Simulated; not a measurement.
# N2Ag2O2C2, r2SCAN: a self-consistent calculation at fixed positions

Program: an electronic-structure code (development build), plane waves with its own PAW datasets. The cell is strained, with displaced atoms. It was generated, and needn't be a real material.

## Input

Lengths are in Å, energies in eV and positions fractional. Keys for the starting density, mixing and convergence are left out.

```yaml
crystal:
  lattice:
    - [5.550842, -0.000219, 0.000466]
    - [-0.000255, 6.449855, 0.008889]
    - [0.000291, 0.004765, 3.462509]
  atoms:
    - { symbol: "N", position: [0.777148, 0.247004, 0.226116] }
    - { symbol: "N", position: [0.217063, 0.745947, 0.779233] }
    - { symbol: Ag, position: [0.997186, 0.00407, 0.00384] }
    - { symbol: Ag, position: [0.994482, 0.506114, 0.996063] }
    - { symbol: O, position: [0.374386, 0.255036, 0.426271] }
    - { symbol: O, position: [0.623189, 0.754349, 0.557041] }
    - { symbol: C, position: [0.575341, 0.257674, 0.320659] }
    - { symbol: C, position: [0.426067, 0.746637, 0.676466] }
kpoints:
  mp_grid: { grid: [3, 3, 5], shift: [0.5, 0.0, 0.5] }
magnetization:
  spin_polarized: false
scf:
  occupations: { method: fermi_dirac }
  lower_state_search: "off"
hamiltonian:
  pseudopotentials: { kind: paw }
  xc: r2scan
basis:
  ecutwfc: 500
```

## Result

- Free energy: -17614.9144 eV per cell, -2201.8643 eV per atom (its zero depends on the PAW datasets)
- Energy extrapolated to zero smearing: -17614.9144 eV per cell
- Valence electrons: 68
- k-points at the start of the run: 23
- Spin: not polarised

Electrons near each atom are the smooth valence density's integral over a sphere (radii in Å: N 1.02, Ag 1.40, O 0.95, C 1.06). The spheres may overlap, only waves up to 11 Å⁻¹ are summed, and the values aren't ionic charges.

| Atom | Electrons |
|---|---|
| N 1 | 5.47 |
| N 2 | 5.37 |
| Ag 3 | 17.96 |
| Ag 4 | 17.98 |
| O 5 | 6.03 |
| O 6 | 6.03 |
| C 7 | 5.79 |
| C 8 | 5.63 |

Long-wave Fourier components of the smooth valence density, as its integral over the cell times exp(-iG·r), in electrons:

| h k l | d, Å | Re | Im |
|---|---|---|---|
| 0 1 0 | 6.450 | -0.28 | 0.21 |
| 1 0 0 | 5.551 | 21.4 | 0.85 |
| 1 -1 0 | 4.207 | -3.23 | -0.17 |
| 1 1 0 | 4.207 | 3.58 | 0.41 |
| 0 0 1 | 3.462 | 18.0 | -0.52 |
| 0 2 0 | 3.225 | 5.48 | -1.36 |
| 0 1 1 | 3.054 | -14.2 | -0.56 |
| 0 1 -1 | 3.047 | 14.3 | 0.69 |
| 1 0 1 | 2.938 | 38.1 | 0.89 |
| 1 0 -1 | 2.938 | 26.6 | 0.05 |
| 1 -2 0 | 2.789 | 32.3 | 2.65 |
| 1 2 0 | 2.788 | 32.1 | -1.41 |
| 2 0 0 | 2.775 | 20.0 | 1.03 |
| 1 1 1 | 2.676 | 9.52 | -0.43 |

This state isn't known to be the ground state.
